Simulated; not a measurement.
# GeRbI3, a composed functional: a self-consistent calculation at fixed positions

Program: an electronic-structure code (development build), plane waves with its own PAW datasets. The cell is strained, with displaced atoms. It was generated, and needn't be a real material.

## Input

Lengths are in Å, energies in eV and positions fractional. Keys for the starting density, mixing and convergence are left out.

```yaml
crystal:
  lattice:
    - [6.041519, -0.046098, -0.020434]
    - [-0.046098, 6.007447, -0.00048]
    - [-0.020434, -0.00048, 6.023393]
  atoms:
    - { symbol: Ge, position: [0.001086, 0.994395, 0.022189] }
    - { symbol: Rb, position: [0.508664, 0.49996, 0.490802] }
    - { symbol: I, position: [0.481012, 0.00976, 0.992284] }
    - { symbol: I, position: [0.98146, 0.495189, 0.987661] }
    - { symbol: I, position: [0.012219, 0.996463, 0.498923] }
kpoints:
  mp_grid: { grid: [2, 2, 2], shift: [0, 0, 0] }
magnetization:
  spin_polarized: false
scf:
  occupations: { method: fermi_dirac, width: 0.0684 }
hamiltonian:
  pseudopotentials: { kind: paw }
  xc: { exchange: pbe, correlation: pbe, exx: { coeff: 0.225 } }
basis:
  ecutwfc: 420
```

## Result

The hybrid ran on the mesh above. Its free energy and density were then corrected to a 3×3×3 mesh, by adding the change that a PBE run showed between the two meshes.

- Free energy: -30118.2722 eV per cell, -6023.6544 eV per atom (its zero depends on the PAW datasets)
- Valence electrons: 74
- k-points at the start of the run: 8
- Spin: not polarised

Electrons near each atom are the smooth valence density's integral over a sphere (radii in Å: Ge 1.40, Rb 1.40, I 1.40). The spheres may overlap, only waves up to 11 Å⁻¹ are summed, and the values aren't ionic charges.

| Atom | Electrons |
|---|---|
| Ge 1 | 12.39 |
| Rb 2 | 7.41 |
| I 3 | 15.09 |
| I 4 | 15.08 |
| I 5 | 15.08 |

Long-wave Fourier components of the smooth valence density, as the integral over the cell of the density times exp(-iG·r), in electrons:

| h k l | d, Å | Re | Im |
|---|---|---|---|
| 1 0 0 | 6.041 | 20.0 | -0.87 |
| 0 0 1 | 6.023 | 19.9 | -0.36 |
| 0 1 0 | 6.007 | 20.0 | -0.59 |
| 1 -1 0 | 4.293 | 4.17 | -5.51 |
| 1 0 -1 | 4.280 | 3.93 | 1.49 |
| 0 1 -1 | 4.254 | 3.76 | 0.61 |
| 0 1 1 | 4.253 | 4.00 | -2.75 |
| 1 0 1 | 4.251 | 3.85 | -0.38 |
| 1 1 0 | 4.227 | 4.11 | -3.32 |
| 1 -1 -1 | 3.503 | -28.8 | 1.15 |
| 1 -1 1 | 3.488 | -28.5 | -5.26 |
| 1 1 -1 | 3.468 | -28.7 | 2.06 |
| 1 1 1 | 3.452 | -28.2 | -4.33 |
| 2 0 0 | 3.020 | 43.5 | 2.65 |

This state isn't known to be the ground state.
